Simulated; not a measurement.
# BeLi5Sn4, a composed functional: a self-consistent calculation at fixed positions

Program: an electronic-structure code (development build), plane waves with its own PAW datasets. The cell is a known structure type with other elements put in, at an estimated volume. It was generated, and needn't be a real material.

## Input

Lengths are in Å, energies in eV and positions fractional. Keys for the starting density, mixing and convergence are left out.

```yaml
crystal:
  lattice:
    - [4.651337, 0.0, 0.0]
    - [-2.325669, 4.028177, 0.0]
    - [-2.325669, 1.342726, 10.44164]
  atoms:
    - { symbol: Be, position: [0.499, 0.501, 0.497] }
    - { symbol: Li, position: [0.591, 0.409, 0.773] }
    - { symbol: Li, position: [0.939, 0.061, 0.817] }
    - { symbol: Sn, position: [0.7673, 0.2327, 0.3019] }
    - { symbol: Sn, position: [0.6785, 0.3215, 0.0355] }
    - { symbol: Li, position: [0.855, 0.145, 0.565] }
    - { symbol: Sn, position: [0.2213, 0.7787, 0.6639] }
    - { symbol: Li, position: [0.06, 0.94, 0.18] }
    - { symbol: Sn, position: [0.3137, 0.6863, 0.9411] }
    - { symbol: Li, position: [0.138, 0.862, 0.414] }
kpoints:
  mp_grid: { grid: [3, 3, 1], shift: [0, 0, 0] }
magnetization:
  spin_polarized: false
scf:
  occupations: { method: cold, width: 0.0246 }
hamiltonian:
  pseudopotentials: { kind: paw }
  xc:
    exchange: pbe
    correlation: pbe
    exx: { coeff: 0.427, omega: 0.219 }
basis:
  ecutwfc: 420
```

## Result

The hybrid ran on the mesh above. Its free energy and density were then corrected to a 5×5×2 mesh, by adding the change that a PBE run showed between the two meshes.

- Free energy: -25241.9778 eV per cell, -2524.1978 eV per atom (its zero depends on the PAW datasets)
- Valence electrons: 73
- k-points at the start of the run: 4
- Spin: not polarised

Electrons near each atom are the smooth valence density's integral over a sphere (radii in Å: Be 1.31, Li 1.40, Sn 1.40). The spheres may overlap, only waves up to 11 Å⁻¹ are summed, and the values aren't ionic charges.

| Atom | Electrons |
|---|---|
| Be 1 | 1.22 |
| Li 2 | 2.76 |
| Li 3 | 2.67 |
| Sn 4 | 12.20 |
| Sn 5 | 12.35 |
| Li 6 | 2.78 |
| Sn 7 | 12.29 |
| Li 8 | 2.60 |
| Sn 9 | 12.31 |
| Li 10 | 2.81 |

Long-wave Fourier components of the smooth valence density, as its integral over the cell times exp(-iG·r), in electrons:

| h k l | d, Å | Re | Im |
|---|---|---|---|
| 0 0 1 | 10.442 | 10.1 | 3.10 |
| 0 0 2 | 5.221 | 2.84 | 0.66 |
| 0 1 0 | 3.995 | -1.43 | -1.08 |
| 1 0 0 | 3.995 | -1.43 | 1.08 |
| 1 -1 -1 | 3.995 | -1.39 | -1.10 |
| 1 -1 0 | 3.901 | -28.0 | -3.92 |
| 0 1 1 | 3.901 | -28.0 | -3.93 |
| 1 0 -1 | 3.901 | -28.0 | 3.93 |
| 0 1 -1 | 3.582 | 8.93 | -0.23 |
| 1 -1 -2 | 3.582 | 8.99 | -0.22 |
| 1 0 1 | 3.582 | 8.93 | 0.23 |
| 0 0 3 | 3.481 | 22.3 | 6.12 |
| 0 1 2 | 3.388 | -4.47 | 0.60 |
| 1 -1 1 | 3.388 | -4.45 | 0.62 |

This state isn't known to be the ground state.
